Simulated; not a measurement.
# As4Te6, r2SCAN: a self-consistent calculation at fixed positions

Program: an electronic-structure code (development build), plane waves with its own PAW datasets. The cell is a known structure type with other elements put in, at an estimated volume. It was generated, and needn't be a real material.

## Input

Lengths are in Å, energies in eV and positions fractional. Keys for the starting density, mixing and convergence are left out.

```yaml
crystal:
  lattice:
    - [0.0, 3.915759, 0.0]
    - [7.017923, -1.95788, 0.0]
    - [0.85183, 0.0, -9.736457]
  atoms:
    - { symbol: As, position: [0.205, 0.41, 0.855] }
    - { symbol: As, position: [0.795, 0.59, 0.145] }
    - { symbol: As, position: [0.615, 0.23, 0.555] }
    - { symbol: As, position: [0.385, 0.77, 0.445] }
    - { symbol: Te, position: [0.032, 0.064, 0.718] }
    - { symbol: Te, position: [0.968, 0.936, 0.282] }
    - { symbol: Te, position: [0.78, 0.56, 0.663] }
    - { symbol: Te, position: [0.22, 0.44, 0.337] }
    - { symbol: Te, position: [0.375, 0.75, 0.966] }
    - { symbol: Te, position: [0.625, 0.25, 0.034] }
kpoints:
  mp_grid: { grid: [5, 3, 2], shift: [0.5, 0.5, 0.5] }
magnetization:
  spin_polarized: false
scf:
  occupations: { method: fermi_dirac }
  lower_state_search: "off"
hamiltonian:
  pseudopotentials: { kind: paw }
  xc: r2scan
basis:
  ecutwfc: 500
```

## Result

- Free energy: -61426.7196 eV per cell, -6142.6720 eV per atom (its zero depends on the PAW datasets)
- Energy extrapolated to zero smearing: -61426.7144 eV per cell
- Valence electrons: 156
- k-points at the start of the run: 15
- Spin: not polarised

Electrons near each atom are the smooth valence density's integral over a sphere (radii in Å: As 1.40, Te 1.40). The spheres may overlap, only waves up to 11 Å⁻¹ are summed, and the values aren't ionic charges.

| Atom | Electrons |
|---|---|
| As 1 | 13.95 |
| As 2 | 13.95 |
| As 3 | 13.90 |
| As 4 | 13.90 |
| Te 5 | 14.07 |
| Te 6 | 14.07 |
| Te 7 | 14.11 |
| Te 8 | 14.11 |
| Te 9 | 14.10 |
| Te 10 | 14.10 |

Long-wave Fourier components of the smooth valence density, as its integral over the cell times exp(-iG·r), in electrons:

| h k l | d, Å | Re | Im |
|---|---|---|---|
| 0 0 1 | 9.736 | -1.61 | 0.00 |
| 0 1 0 | 6.991 | -20.0 | 0.00 |
| 0 1 1 | 5.929 | 7.54 | 0.00 |
| 0 1 -1 | 5.458 | -24.4 | 0.00 |
| 0 0 2 | 4.868 | 1.22 | 0.00 |
| 0 1 2 | 4.169 | -10.8 | 0.00 |
| 0 1 -2 | 3.841 | 5.58 | 0.00 |
| 1 0 0 | 3.771 | -0.43 | 0.00 |
| 1 -1 0 | 3.771 | -0.43 | 0.00 |
| 1 -1 -1 | 3.544 | -0.40 | 0.00 |
| 1 0 1 | 3.544 | -0.40 | 0.00 |
| 0 2 0 | 3.496 | -2.98 | 0.00 |
| 1 0 -1 | 3.489 | -2.94 | 0.00 |
| 1 -1 1 | 3.489 | -2.94 | 0.00 |

This state isn't known to be the ground state.
